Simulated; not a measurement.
# Cr2Si2Ba, r2SCAN: a self-consistent calculation at fixed positions

Program: an electronic-structure code (development build), plane waves with its own PAW datasets. The system is an isolated atom, molecule or cluster in a periodic box.

## Input

Lengths are in Å, energies in eV and positions fractional. Keys for the starting density, mixing and convergence are left out.

```yaml
crystal:
  lattice:
    - [12.060849, 0.0, 0.0]
    - [0.0, 13.664882, 0.0]
    - [0.0, 0.0, 14.368207]
  atoms:
    - { symbol: Cr, position: [0.430276741, 0.410532755, 0.643123911], spin: 3 }
    - { symbol: Si, position: [0.425149966, 0.504754159, 0.540143581] }
    - { symbol: Si, position: [0.574067767, 0.375244333, 0.600288419] }
    - { symbol: Ba, position: [0.556863326, 0.624755667, 0.356876089] }
    - { symbol: Cr, position: [0.574850034, 0.477234868, 0.502883531], spin: 3 }
kpoints:
  mp_grid: { grid: [1, 1, 1], shift: [0.0, 0.0, 0.0] }
magnetization:
  spin_polarized: true
scf:
  occupations: { method: fermi_dirac }
hamiltonian:
  pseudopotentials: { kind: paw }
  xc: r2scan
basis:
  ecutwfc: 500
```

## Result

- Free energy: -13994.3131 eV per cell, -2798.8626 eV per atom (its zero depends on the PAW datasets)
- Energy extrapolated to zero smearing: -13994.2734 eV per cell
- Valence electrons: 46
- k-points at the start of the run: 1
- Spin: collinear
- Total spin moment of the cell: about 6.0 μB

Electrons near each atom are the smooth valence density's integral over a sphere (radii in Å: Cr 1.40, Si 1.40, Ba 1.40). The spheres may overlap, only waves up to 11 Å⁻¹ are summed, and the values aren't ionic charges. The spin moments are the program's own, from other spheres that don't overlap.

| Atom | Electrons | Spin moment, μB |
|---|---|---|
| Cr 1 | 13.87 | 2.24 |
| Si 2 | 4.41 | -0.10 |
| Si 3 | 4.41 | -0.12 |
| Ba 4 | 7.37 | 0.15 |
| Cr 5 | 13.94 | 1.89 |

Long-wave Fourier components of the smooth valence density, as its integral over the cell times exp(-iG·r), in electrons:

| h k l | d, Å | Re | Im |
|---|---|---|---|
| 0 0 1 | 14.368 | -35.1 | 7.29 |
| 0 1 0 | 13.665 | -38.3 | -5.62 |
| 1 0 0 | 12.061 | -39.7 | 3.59 |
| 0 1 1 | 9.902 | 41.6 | -2.18 |
| 0 1 -1 | 9.902 | 18.5 | 11.6 |
| 1 0 1 | 9.238 | 36.1 | -10.4 |
| 1 0 -1 | 9.238 | 24.4 | 2.13 |
| 1 1 0 | 9.043 | 30.2 | 1.92 |
| 1 -1 0 | 9.043 | 35.9 | -7.67 |
| 1 1 1 | 7.653 | -39.5 | 5.46 |
| 1 1 -1 | 7.653 | -9.76 | -6.33 |
| 1 -1 1 | 7.653 | -21.7 | 13.6 |
| 1 -1 -1 | 7.653 | -32.5 | 1.60 |
| 0 0 2 | 7.184 | 12.6 | -10.3 |

This state isn't known to be the ground state.
